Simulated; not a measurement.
# Ho2Nb2O8, a composed functional: a self-consistent calculation at fixed positions

Program: an electronic-structure code (development build), plane waves with its own PAW datasets. The cell is a slab in vacuum. It was generated, and needn't be a real material.

## Input

Lengths are in Å, energies in eV and positions fractional. Keys for the starting density, mixing and convergence are left out.

```yaml
crystal:
  lattice:
    - [9.687337, 0.0, 0.0]
    - [1.02032, -4.962069, 0.0]
    - [0.0, 0.0, 13.299486]
  atoms:
    - { symbol: Ho, position: [0.073834, 0.982813, 0.096813] }
    - { symbol: Ho, position: [0.682738, 0.159224, 0.042138] }
    - { symbol: Nb, position: [0.869007, 0.591306, 0.209738] }
    - { symbol: Nb, position: [0.439334, 0.812618, 0.132585] }
    - { symbol: O, position: [0.253924, 0.594517, 0.094995] }
    - { symbol: O, position: [0.019484, 0.28501, 0.22165] }
    - { symbol: O, position: [0.519456, 0.53343, 0.032113] }
    - { symbol: O, position: [0.284136, 0.090178, 0.138907] }
    - { symbol: O, position: [0.579408, 0.98803, 0.166901] }
    - { symbol: O, position: [0.898408, 0.300538, 0.011372] }
    - { symbol: O, position: [0.716583, 0.410613, 0.180708] }
    - { symbol: O, position: [0.856228, 0.84289, 0.101766] }
kpoints:
  mp_grid: { grid: [2, 4, 1], shift: [0.5, 0.0, 0.0] }
magnetization:
  spin_polarized: false
scf:
  occupations: { method: cold, width: 0.2934 }
  lower_state_search: "off"
hamiltonian:
  pseudopotentials: { kind: paw }
  xc: { exchange: { b88: 0.11, slater: 0.89 }, correlation: lyp }
basis:
  ecutwfc: 420
```

## Result

- Free energy: -35324.1013 eV per cell, -2943.6751 eV per atom (its zero depends on the PAW datasets)
- Energy extrapolated to zero smearing: -35323.8871 eV per cell
- Valence electrons: 116
- k-points at the start of the run: 4
- Spin: not polarised

Electrons near each atom are the smooth valence density's integral over a sphere (radii in Å: Ho 1.40, Nb 1.40, O 0.95). The spheres may overlap, only waves up to 11 Å⁻¹ are summed, and the values aren't ionic charges.

| Atom | Electrons |
|---|---|
| Ho 1 | 18.93 |
| Ho 2 | 19.03 |
| Nb 3 | 11.70 |
| Nb 4 | 11.93 |
| O 5 | 5.37 |
| O 6 | 5.58 |
| O 7 | 5.56 |
| O 8 | 5.61 |
| O 9 | 5.69 |
| O 10 | 5.39 |
| O 11 | 5.55 |
| O 12 | 5.66 |

Long-wave Fourier components of the smooth valence density, as the integral over the cell of the density times exp(-iG·r), in electrons:

| h k l | d, Å | Re | Im |
|---|---|---|---|
| 0 0 1 | 13.300 | 79.7 | -67.6 |
| 1 0 0 | 9.489 | 7.21 | 18.3 |
| 1 0 1 | 7.724 | 7.26 | 4.34 |
| 1 0 -1 | 7.724 | -6.55 | 19.9 |
| 0 0 2 | 6.650 | 13.9 | -74.3 |
| 1 0 2 | 5.446 | -5.99 | 2.55 |
| 1 0 -2 | 5.446 | -8.70 | 7.47 |
| 0 1 0 | 4.962 | 17.2 | -6.19 |
| 1 1 0 | 4.813 | 17.5 | -11.6 |
| 2 0 0 | 4.744 | 3.40 | -6.70 |
| 0 1 1 | 4.649 | 20.6 | -14.8 |
| 0 1 -1 | 4.649 | 15.1 | 1.26 |
| 1 1 1 | 4.526 | 10.4 | -0.04 |
| 1 1 -1 | 4.526 | 36.8 | -2.10 |

This state isn't known to be the ground state. Spin polarisation was switched off, and a magnetic state may lie much lower.
